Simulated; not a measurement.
# Pt2, PBE: a self-consistent calculation at fixed positions

Program: an electronic-structure code (development build), plane waves with its own PAW datasets. The system is an isolated atom, molecule or cluster in a periodic box.

## Input

Lengths are in Å, energies in eV and positions fractional. Keys for the starting density, mixing and convergence are left out.

```yaml
crystal:
  lattice:
    - [6.480389, 0.0, 0.0]
    - [0.0, 9.186641, 0.0]
    - [0.0, 0.0, 8.362396]
  atoms:
    - { symbol: Pt, position: [0.498354, 0.358809, 0.048722] }
    - { symbol: Pt, position: [0.529234, 0.756497, 0.167312] }
kpoints:
  mp_grid: { grid: [1, 1, 1], shift: [0.0, 0.0, 0.0] }
magnetization:
  spin_polarized: false
scf:
  occupations: { method: fermi_dirac }
  lower_state_search: "off"
hamiltonian:
  pseudopotentials: { kind: paw }
  xc: pbe
basis:
  ecutwfc: 420
```

## Result

- Free energy: -25035.8006 eV per cell, -12517.9003 eV per atom (its zero depends on the PAW datasets)
- Energy extrapolated to zero smearing: -25035.4915 eV per cell
- Valence electrons: 36
- k-points at the start of the run: 1
- Spin: not polarised

Electrons near each atom are the smooth valence density's integral over a sphere (radii in Å: Pt 1.40). The spheres may overlap, only waves up to 11 Å⁻¹ are summed, and the values aren't ionic charges.

| Atom | Electrons |
|---|---|
| Pt 1 | 16.43 |
| Pt 2 | 16.43 |

Long-wave Fourier components of the smooth valence density, as its integral over the cell times exp(-iG·r), in electrons:

| h k l | d, Å | Re | Im |
|---|---|---|---|
| 0 1 0 | 9.187 | -10.1 | 3.83 |
| 0 0 1 | 8.362 | 24.3 | -19.6 |
| 1 0 0 | 6.480 | -31.6 | 2.74 |
| 0 1 1 | 6.184 | 0.75 | -1.27 |
| 0 1 -1 | 6.184 | -19.2 | -6.29 |
| 1 1 0 | 5.295 | 6.12 | -2.95 |
| 1 -1 0 | 5.295 | 11.8 | 3.35 |
| 1 0 1 | 5.122 | -19.2 | 18.4 |
| 1 0 -1 | 5.122 | -23.8 | -16.0 |
| 0 2 0 | 4.593 | -17.1 | 15.1 |
| 1 1 1 | 4.474 | -1.74 | 3.67 |
| 1 1 -1 | 4.474 | 15.5 | 3.62 |
| 1 -1 1 | 4.474 | 18.5 | -7.87 |
| 1 -1 -1 | 4.474 | 0.80 | 1.13 |

This state isn't known to be the ground state.
